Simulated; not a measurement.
# Cu2Hg4Ti2, LDA: a self-consistent calculation at fixed positions

Program: an electronic-structure code (development build), plane waves with its own PAW datasets. The cell is strained, with displaced atoms. It was generated, and needn't be a real material.

## Input

Lengths are in Å, energies in eV and positions fractional. Keys for the starting density, mixing and convergence are left out.

```yaml
crystal:
  lattice:
    - [-3.166732, 0.034045, 3.183195]
    - [3.085907, 0.045462, 3.10237]
    - [0.011416, 6.35131, 0.079507]
  atoms:
    - { symbol: Cu, position: [0.955097, 0.983167, 0.476624], spin: 1, spin_axis: [-0.95393, 0.0247, 0.29902] }
    - { symbol: Cu, position: [0.493521, 0.504066, 0.05807], spin: 1, spin_axis: [0.62664, -0.77534, 0.07862] }
    - { symbol: Hg, position: [0.009209, 0.540067, 0.711032] }
    - { symbol: Hg, position: [0.535577, 0.972025, 0.228469] }
    - { symbol: Hg, position: [0.984635, 0.024283, 0.979525] }
    - { symbol: Hg, position: [0.472987, 0.470855, 0.513834] }
    - { symbol: Ti, position: [0.979246, 0.412605, 0.225629], spin: 1, spin_axis: [-0.25527, -0.71702, 0.64863] }
    - { symbol: Ti, position: [0.535779, 0.980131, 0.76664], spin: 1, spin_axis: [-0.22975, -0.30104, -0.92552] }
kpoints:
  mp_grid: { grid: [4, 4, 3], shift: [0.0, 0.5, 0.5] }
magnetization:
  noncollinear: true
  spin_orbit: false
scf:
  occupations: { method: methfessel_paxton, width: 0.1365 }
hamiltonian:
  pseudopotentials: { kind: paw }
  xc: lda
basis:
  ecutwfc: 420
```

## Result

- Free energy: -72098.7428 eV per cell, -9012.3429 eV per atom (its zero depends on the PAW datasets)
- Energy extrapolated to zero smearing: -72098.7389 eV per cell
- Valence electrons: 142
- k-points at the start of the run: 48
- Spin: spinor wavefunctions, with every site's spin moment under 0.01 μB

Electrons near each atom are the smooth valence density's integral over a sphere (radii in Å: Cu 1.40, Hg 1.40, Ti 1.40). The spheres may overlap, only waves up to 11 Å⁻¹ are summed, and the values aren't ionic charges.

| Atom | Electrons |
|---|---|
| Cu 1 | 18.85 |
| Cu 2 | 18.92 |
| Hg 3 | 19.01 |
| Hg 4 | 19.07 |
| Hg 5 | 19.18 |
| Hg 6 | 19.02 |
| Ti 7 | 11.23 |
| Ti 8 | 11.03 |

Long-wave Fourier components of the smooth valence density, as its integral over the cell times exp(-iG·r), in electrons:

| h k l | d, Å | Re | Im |
|---|---|---|---|
| 0 0 1 | 6.350 | -0.27 | -5.42 |
| 1 0 0 | 4.490 | 0.04 | 8.75 |
| 0 1 0 | 4.375 | 1.52 | -0.11 |
| 1 0 1 | 3.692 | -2.67 | 15.4 |
| 1 0 -1 | 3.640 | -9.97 | -15.6 |
| 0 1 1 | 3.638 | -2.55 | -10.2 |
| 0 1 -1 | 3.569 | 8.18 | 6.26 |
| 0 0 2 | 3.175 | 12.1 | -14.9 |
| 1 1 0 | 3.141 | 15.1 | 10.1 |
| 1 -1 0 | 3.126 | 16.4 | 14.9 |
| 1 1 1 | 2.844 | -6.97 | -16.6 |
| 1 -1 -1 | 2.809 | -8.83 | 8.55 |
| 1 -1 1 | 2.800 | 6.16 | -1.93 |
| 1 1 -1 | 2.788 | 7.81 | -5.91 |

This state isn't known to be the ground state.
